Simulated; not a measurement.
# YbPd2Si2, r2SCAN +U: a self-consistent calculation at fixed positions

Program: an electronic-structure code (development build), plane waves with its own PAW datasets. The cell is strained, with displaced atoms. It was generated, and needn't be a real material.

## Input

Lengths are in Å, energies in eV and positions fractional. Keys for the starting density, mixing and convergence are left out.

```yaml
crystal:
  lattice:
    - [-0.112968, 4.128092, 0.04616]
    - [4.006859, -0.112968, 0.064776]
    - [1.868868, 1.951924, -4.940269]
  atoms:
    - { symbol: Yb, position: [0.916849, 0.02824, 0.016613] }
    - { symbol: Pd, position: [0.799271, 0.25964, 0.479775] }
    - { symbol: Pd, position: [0.285289, 0.682116, 0.488946] }
    - { symbol: Si, position: [0.386517, 0.395737, 0.215949] }
    - { symbol: Si, position: [0.59534, 0.583278, 0.773243] }
kpoints:
  mp_grid: { grid: [5, 5, 4], shift: [0.0, 0.0, 0.0] }
magnetization:
  spin_polarized: false
scf:
  occupations: { method: fermi_dirac }
hamiltonian:
  pseudopotentials: { kind: paw }
  xc: r2scan
  hubbard:
    projectors: all-electron-ortho-atomic
    sites: [{ species: Yb, l: f, u_eff: 2.2 }]
basis:
  ecutwfc: 500
```

## Result

- Free energy: -29058.2449 eV per cell, -5811.6490 eV per atom (its zero depends on the PAW datasets)
- Energy extrapolated to zero smearing: -29058.1901 eV per cell
- Valence electrons: 68
- k-points at the start of the run: 51
- Spin: not polarised

Electrons near each atom are the smooth valence density's integral over a sphere (radii in Å: Yb 1.40, Pd 1.40, Si 1.40). The spheres may overlap, only waves up to 11 Å⁻¹ are summed, and the values aren't ionic charges.

| Atom | Electrons |
|---|---|
| Yb 1 | 22.17 |
| Pd 2 | 17.65 |
| Pd 3 | 17.74 |
| Si 4 | 4.15 |
| Si 5 | 3.82 |

Eigenvalues of the Hubbard occupation matrices (for one spin):

- Yb 1 4f: 0.97 0.98 0.98 0.98 0.99 0.99 0.99

Long-wave Fourier components of the smooth valence density, as its integral over the cell times exp(-iG·r), in electrons:

| h k l | d, Å | Re | Im |
|---|---|---|---|
| 0 0 1 | 4.993 | -9.00 | -5.11 |
| 1 0 0 | 3.843 | 14.4 | 8.87 |
| 1 0 1 | 3.779 | 13.8 | 7.39 |
| 0 1 0 | 3.756 | 8.74 | -4.69 |
| 0 1 1 | 3.672 | 20.7 | -3.76 |
| 1 -1 0 | 2.955 | -5.79 | 20.4 |
| 1 1 1 | 2.794 | -4.27 | 3.70 |
| 1 0 -1 | 2.620 | 11.4 | 9.43 |
| 0 1 -1 | 2.601 | 20.9 | -0.64 |
| 1 0 2 | 2.560 | 14.4 | 4.68 |
| 1 -1 1 | 2.551 | 30.9 | 1.53 |
| 1 -1 -1 | 2.535 | 27.1 | 0.32 |
| 0 1 2 | 2.518 | 10.7 | -6.84 |
| 0 0 2 | 2.496 | 32.5 | 0.76 |

This state isn't known to be the ground state.
